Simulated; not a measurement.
# La2Co2O3Se2, LDA: a self-consistent calculation at fixed positions

Program: an electronic-structure code (development build), plane waves with its own PAW datasets. The cell matches entry 4103719 of the Crystallography Open Database, at 1.032 times its volume per atom.

## Input

Lengths are in Å, energies in eV and positions fractional. Keys for the starting density, mixing and convergence are left out.

```yaml
crystal:
  lattice:
    - [-2.04726619, 2.04726619, 9.26881461]
    - [2.04726619, -2.04726619, 9.26881461]
    - [2.04726619, 2.04726619, -9.26881461]
  atoms:
    - { symbol: La, position: [0.68311, 0.68311, 0.0] }
    - { symbol: La, position: [0.31689, 0.31689, 0.0] }
    - { symbol: Co, position: [0.0, 0.5, 0.5] }
    - { symbol: Co, position: [0.5, 0.0, 0.5] }
    - { symbol: O, position: [0.25, 0.75, 0.5] }
    - { symbol: O, position: [0.75, 0.25, 0.5] }
    - { symbol: O, position: [0.5, 0.5, 0.0] }
    - { symbol: Se, position: [0.09517, 0.09517, 0.0] }
    - { symbol: Se, position: [0.90483, 0.90483, 0.0] }
kpoints:
  mp_grid: { grid: [5, 5, 6], shift: [0.0, 0.0, 0.5] }
magnetization:
  spin_polarized: false
scf:
  occupations: { method: fermi_dirac, width: 0.0764 }
  lower_state_search: "off"
hamiltonian:
  pseudopotentials: { kind: paw }
  xc: lda
basis:
  ecutwfc: 420
```

## Result

- Free energy: -34718.2867 eV per cell, -3857.5874 eV per atom (its zero depends on the PAW datasets)
- Energy extrapolated to zero smearing: -34718.1892 eV per cell
- Valence electrons: 106
- k-points at the start of the run: 45
- Spin: not polarised

Electrons near each atom are the smooth valence density's integral over a sphere (radii in Å: La 1.40, Co 1.39, O 0.95, Se 1.40). The spheres may overlap, only waves up to 11 Å⁻¹ are summed, and the values aren't ionic charges.

| Atom | Electrons |
|---|---|
| La 1 | 8.23 |
| La 2 | 8.23 |
| Co 3 | 16.45 |
| Co 4 | 16.45 |
| O 5 | 5.67 |
| O 6 | 5.67 |
| O 7 | 5.54 |
| Se 8 | 15.00 |
| Se 9 | 15.00 |

Long-wave Fourier components of the smooth valence density, as its integral over the cell times exp(-iG·r), in electrons:

| h k l | d, Å | Re | Im |
|---|---|---|---|
| 1 1 -1 | 9.269 | 25.1 | 0.00 |
| 2 2 -2 | 4.634 | 24.5 | 0.00 |
| 0 1 0 | 3.998 | 11.1 | 0.00 |
| 0 1 -1 | 3.998 | 11.1 | 0.00 |
| 1 0 0 | 3.998 | 11.1 | 0.00 |
| 1 0 -1 | 3.998 | 11.1 | 0.00 |
| 1 2 -2 | 3.413 | -0.62 | 0.00 |
| 1 2 -1 | 3.413 | -0.62 | 0.00 |
| 2 1 -2 | 3.413 | -0.62 | 0.00 |
| 2 1 -1 | 3.413 | -0.62 | 0.00 |
| 3 3 -3 | 3.090 | 7.45 | 0.00 |
| 0 0 1 | 2.895 | -0.44 | 0.00 |
| 1 -1 0 | 2.895 | -0.44 | 0.00 |
| 0 2 -1 | 2.764 | -8.47 | 0.00 |

This state isn't known to be the ground state.
